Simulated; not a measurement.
# KFO4, r2SCAN: a self-consistent calculation at fixed positions

Program: an electronic-structure code (development build), plane waves with its own PAW datasets. The cell is a known structure type with other elements put in, then strained and with its atoms displaced. It was generated, and needn't be a real material.

## Input

Lengths are in Å, energies in eV and positions fractional. Keys for the starting density, mixing and convergence are left out.

```yaml
crystal:
  lattice:
    - [0.022517, 3.552368, 3.483739]
    - [3.548815, -0.000921, 3.507176]
    - [3.494881, 3.521871, 0.053014]
  atoms:
    - { symbol: K, position: [0.523376, 0.498426, 0.497804] }
    - { symbol: F, position: [0.972476, 0.042435, 0.995506] }
    - { symbol: O, position: [0.101108, 0.152909, 0.137995] }
    - { symbol: O, position: [0.624849, 0.101046, 0.147578] }
    - { symbol: O, position: [0.125816, 0.114371, 0.652352] }
    - { symbol: O, position: [0.14151, 0.626077, 0.121849] }
kpoints:
  mp_grid: { grid: [5, 5, 5], shift: [0.0, 0.5, 0.0] }
magnetization:
  spin_polarized: false
scf:
  occupations: { method: cold, width: 0.0518 }
  lower_state_search: "off"
hamiltonian:
  pseudopotentials: { kind: paw }
  xc: r2scan
basis:
  ecutwfc: 500
```

## Result

- Free energy: -4603.9842 eV per cell, -767.3307 eV per atom (its zero depends on the PAW datasets)
- Energy extrapolated to zero smearing: -4603.9842 eV per cell
- Valence electrons: 40
- k-points at the start of the run: 63
- Spin: not polarised

Electrons near each atom are the smooth valence density's integral over a sphere (radii in Å: K 1.40, F 0.96, O 0.95). The spheres may overlap, only waves up to 11 Å⁻¹ are summed, and the values aren't ionic charges.

| Atom | Electrons |
|---|---|
| K 1 | 7.85 |
| F 2 | 6.97 |
| O 3 | 5.37 |
| O 4 | 5.52 |
| O 5 | 5.58 |
| O 6 | 5.28 |

Long-wave Fourier components of the smooth valence density, as its integral over the cell times exp(-iG·r), in electrons:

| h k l | d, Å | Re | Im |
|---|---|---|---|
| 0 1 0 | 4.078 | 6.26 | -8.33 |
| 1 1 1 | 4.077 | 6.70 | 7.15 |
| 1 0 0 | 4.041 | 6.48 | -4.98 |
| 0 0 1 | 3.994 | 6.30 | -7.08 |
| 1 0 1 | 3.537 | 12.5 | 0.10 |
| 0 1 1 | 3.510 | 10.3 | -0.95 |
| 1 1 0 | 3.468 | 11.0 | -1.31 |
| 1 -1 0 | 2.503 | 7.68 | 3.11 |
| 1 2 1 | 2.494 | 8.11 | -0.06 |
| 2 1 1 | 2.487 | 7.91 | -1.99 |
| 1 1 2 | 2.480 | 8.31 | 0.39 |
| 0 1 -1 | 2.466 | 7.98 | -1.37 |
| 1 0 -1 | 2.440 | 7.77 | -0.79 |
| 2 0 1 | 2.134 | -3.85 | -2.37 |

This state isn't known to be the ground state.
